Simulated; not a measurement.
# Gd2Mn2Si2TeIBi, PBE +U: a self-consistent calculation at fixed positions

Program: an electronic-structure code (development build), plane waves with its own PAW datasets. The cell is a stack of two films. It was generated, and needn't be a real material.

## Input

Lengths are in Å, energies in eV and positions fractional. Keys for the starting density, mixing and convergence are left out.

```yaml
crystal:
  lattice:
    - [4.270748, -0.010322, 0.014164]
    - [-0.017276, 6.935629, 0.048741]
    - [0.028642, 0.058892, 8.83801]
  atoms:
    - { symbol: Gd, position: [0.733114, 0.78008, 0.132801], spin: 7.0 }
    - { symbol: Gd, position: [0.191744, 0.480533, 0.324661], spin: 7.0 }
    - { symbol: Mn, position: [0.70437, 0.125558, 0.365666], spin: 4.5 }
    - { symbol: Mn, position: [0.123334, 0.111621, 0.077509], spin: 4.5 }
    - { symbol: Si, position: [0.668493, 0.360044, 0.079158] }
    - { symbol: Si, position: [0.188545, 0.890391, 0.352026] }
    - { symbol: Te, position: [0.017054, 0.717097, 0.570053] }
    - { symbol: I, position: [0.094988, 0.020667, 0.851164] }
    - { symbol: Bi, position: [0.575984, 0.289545, 0.717426] }
kpoints:
  mp_grid: { grid: [4, 3, 2], shift: [0.0, 0.0, 0.5] }
magnetization:
  spin_polarized: true
scf:
  occupations: { method: fermi_dirac, width: 0.1284 }
  lower_state_search: full
hamiltonian:
  pseudopotentials: { kind: paw }
  xc: pbe
  hubbard:
    projectors: all-electron-ortho-atomic
    sites:
      - { species: Gd, l: f, u_eff: 3.43 }
      - { species: Mn, l: d, u_eff: 6.32 }
basis:
  ecutwfc: 420
```

## Result

- Free energy: -54615.3908 eV per cell, -6068.3768 eV per atom (its zero depends on the PAW datasets)
- Energy extrapolated to zero smearing: -54615.2353 eV per cell
- Valence electrons: 122
- k-points at the start of the run: 12
- Spin: collinear
- Total spin moment of the cell: about 15.2 μB

Electrons near each atom are the smooth valence density's integral over a sphere (radii in Å: Gd 1.40, Mn 1.40, Si 1.40, Te 1.40, I 1.40, Bi 1.40). The spheres may overlap, only waves up to 11 Å⁻¹ are summed, and the values aren't ionic charges. The spin moments are the program's own, from other spheres that don't overlap.

| Atom | Electrons | Spin moment, μB |
|---|---|---|
| Gd 1 | 15.76 | 7.17 |
| Gd 2 | 15.75 | 7.07 |
| Mn 3 | 13.81 | 4.55 |
| Mn 4 | 14.61 | -3.73 |
| Si 5 | 3.12 | 0.03 |
| Si 6 | 3.54 | -0.07 |
| Te 7 | 14.23 | -0.02 |
| I 8 | 15.45 | -0.01 |
| Bi 9 | 12.71 | 0.01 |

Long-wave Fourier components of the smooth valence density, as its integral over the cell times exp(-iG·r), in electrons:

| h k l | d, Å | Re | Im |
|---|---|---|---|
| 0 0 1 | 8.837 | 0.85 | -16.3 |
| 0 1 0 | 6.935 | 16.7 | -6.11 |
| 0 1 1 | 5.492 | 25.8 | 1.40 |
| 0 1 -1 | 5.420 | 13.8 | -10.1 |
| 0 0 2 | 4.419 | -9.23 | -1.68 |
| 1 0 0 | 4.271 | 21.5 | 0.12 |
| 1 0 1 | 3.855 | 7.36 | -2.88 |
| 1 0 -1 | 3.835 | -1.23 | -2.20 |
| 0 1 2 | 3.750 | 26.1 | 16.1 |
| 0 1 -2 | 3.704 | -11.7 | 6.22 |
| 1 -1 0 | 3.645 | 13.7 | -8.34 |
| 1 1 0 | 3.628 | 6.14 | 19.2 |
| 0 2 0 | 3.467 | -4.24 | -14.7 |
| 1 1 1 | 3.372 | 3.60 | -15.9 |

This state isn't known to be the ground state.
